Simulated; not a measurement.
# Ru2Lu2, r2SCAN: a self-consistent calculation at fixed positions

Program: an electronic-structure code (development build), plane waves with its own PAW datasets. The cell is a slab in vacuum. It was generated, and needn't be a real material.

## Input

Lengths are in Å, energies in eV and positions fractional. Keys for the starting density, mixing and convergence are left out.

```yaml
crystal:
  lattice:
    - [3.346804, 0.0, 0.0]
    - [-0.031615, 3.36283, 0.0]
    - [0.0, 0.0, 17.478223]
  atoms:
    - { symbol: Ru, position: [0.486027, 0.50809, 0.147879] }
    - { symbol: Ru, position: [0.495998, 0.518832, 0.34335] }
    - { symbol: Lu, position: [0.997979, 0.972739, 0.054193] }
    - { symbol: Lu, position: [0.981201, 0.002282, 0.244216] }
kpoints:
  mp_grid: { grid: [5, 5, 1], shift: [0.5, 0.5, 0.0] }
magnetization:
  spin_polarized: false
scf:
  occupations: { method: methfessel_paxton, width: 0.0492 }
  lower_state_search: "off"
hamiltonian:
  pseudopotentials: { kind: paw }
  xc: r2scan
basis:
  ecutwfc: 500
```

## Result

- Free energy: -41266.9697 eV per cell, -10316.7424 eV per atom (its zero depends on the PAW datasets)
- Energy extrapolated to zero smearing: -41266.9691 eV per cell
- Valence electrons: 82
- k-points at the start of the run: 13
- Spin: not polarised

Electrons near each atom are the smooth valence density's integral over a sphere (radii in Å: Ru 1.40, Lu 1.40). The spheres may overlap, only waves up to 11 Å⁻¹ are summed, and the values aren't ionic charges.

| Atom | Electrons |
|---|---|
| Ru 1 | 15.14 |
| Ru 2 | 14.80 |
| Lu 3 | 22.92 |
| Lu 4 | 23.03 |

Long-wave Fourier components of the smooth valence density, as the integral over the cell of the density times exp(-iG·r), in electrons:

| h k l | d, Å | Re | Im |
|---|---|---|---|
| 0 0 1 | 17.478 | 24.8 | -58.6 |
| 0 0 2 | 8.739 | -15.4 | -17.2 |
| 0 0 3 | 5.826 | 9.71 | -4.32 |
| 0 0 4 | 4.370 | 5.20 | -19.4 |
| 0 0 5 | 3.496 | -2.42 | -15.3 |
| 0 1 0 | 3.363 | 15.0 | 4.65 |
| 1 0 0 | 3.347 | 15.1 | 1.18 |
| 0 1 1 | 3.302 | 18.9 | -4.47 |
| 0 1 -1 | 3.302 | 14.4 | 9.54 |
| 1 0 1 | 3.287 | 18.2 | -7.06 |
| 1 0 -1 | 3.287 | 15.7 | 6.82 |
| 0 1 2 | 3.139 | 3.87 | -9.79 |
| 0 1 -2 | 3.139 | 1.27 | 13.7 |
| 1 0 2 | 3.125 | 2.56 | -13.5 |

This state isn't known to be the ground state.
